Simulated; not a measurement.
# La3Br3P, r2SCAN: a self-consistent calculation at fixed positions

Program: an electronic-structure code (development build), plane waves with its own PAW datasets. The cell is a known structure type with other elements put in, then strained and with its atoms displaced. It was generated, and needn't be a real material.

## Input

Lengths are in Å, energies in eV and positions fractional. Keys for the starting density, mixing and convergence are left out.

```yaml
crystal:
  lattice:
    - [5.848963, -0.05146, -0.046875]
    - [-0.05146, 5.851144, -0.02955]
    - [-0.046875, -0.02955, 5.852437]
  atoms:
    - { symbol: La, position: [0.496955, 0.511359, 0.962522] }
    - { symbol: La, position: [0.994396, 0.414964, 0.454113] }
    - { symbol: La, position: [0.493629, 0.055291, 0.434332] }
    - { symbol: Br, position: [0.538626, 0.988037, 0.95493] }
    - { symbol: Br, position: [0.019297, 0.454705, 0.943727] }
    - { symbol: Br, position: [0.956098, 0.909058, 0.517777] }
    - { symbol: P, position: [0.505009, 0.466493, 0.481921] }
kpoints:
  mp_grid: { grid: [3, 3, 3], shift: [0.5, 0.0, 0.0] }
magnetization:
  spin_polarized: false
scf:
  occupations: { method: gaussian, width: 0.0135 }
  lower_state_search: "off"
hamiltonian:
  pseudopotentials: { kind: paw }
  xc: r2scan
basis:
  ecutwfc: 500
```

## Result

- Free energy: -27942.4422 eV per cell, -3991.7775 eV per atom (its zero depends on the PAW datasets)
- Energy extrapolated to zero smearing: -27942.4419 eV per cell
- Valence electrons: 59
- k-points at the start of the run: 14
- Spin: not polarised

Electrons near each atom are the smooth valence density's integral over a sphere (radii in Å: La 1.40, Br 1.40, P 1.39). The spheres may overlap, only waves up to 11 Å⁻¹ are summed, and the values aren't ionic charges.

| Atom | Electrons |
|---|---|
| La 1 | 8.30 |
| La 2 | 8.32 |
| La 3 | 8.46 |
| Br 4 | 6.27 |
| Br 5 | 6.27 |
| Br 6 | 6.23 |
| P 7 | 4.86 |

Long-wave Fourier components of the smooth valence density, as its integral over the cell times exp(-iG·r), in electrons:

| h k l | d, Å | Re | Im |
|---|---|---|---|
| 0 0 1 | 5.852 | -6.42 | -0.06 |
| 0 1 0 | 5.850 | -6.56 | -5.34 |
| 1 0 0 | 5.848 | -6.73 | 2.12 |
| 1 -1 0 | 4.173 | -5.93 | 2.25 |
| 1 0 -1 | 4.170 | -7.06 | -1.42 |
| 0 1 -1 | 4.159 | -4.67 | 4.57 |
| 0 1 1 | 4.116 | -8.35 | 1.16 |
| 1 0 1 | 4.103 | -7.42 | -0.37 |
| 1 1 0 | 4.100 | -7.47 | 2.20 |
| 1 -1 -1 | 3.404 | 1.98 | 1.65 |
| 1 -1 1 | 3.391 | 0.11 | 6.08 |
| 1 1 -1 | 3.387 | 1.90 | -4.12 |
| 1 1 1 | 3.329 | 1.37 | -0.16 |
| 0 0 2 | 2.926 | 18.1 | 9.74 |

This state isn't known to be the ground state.
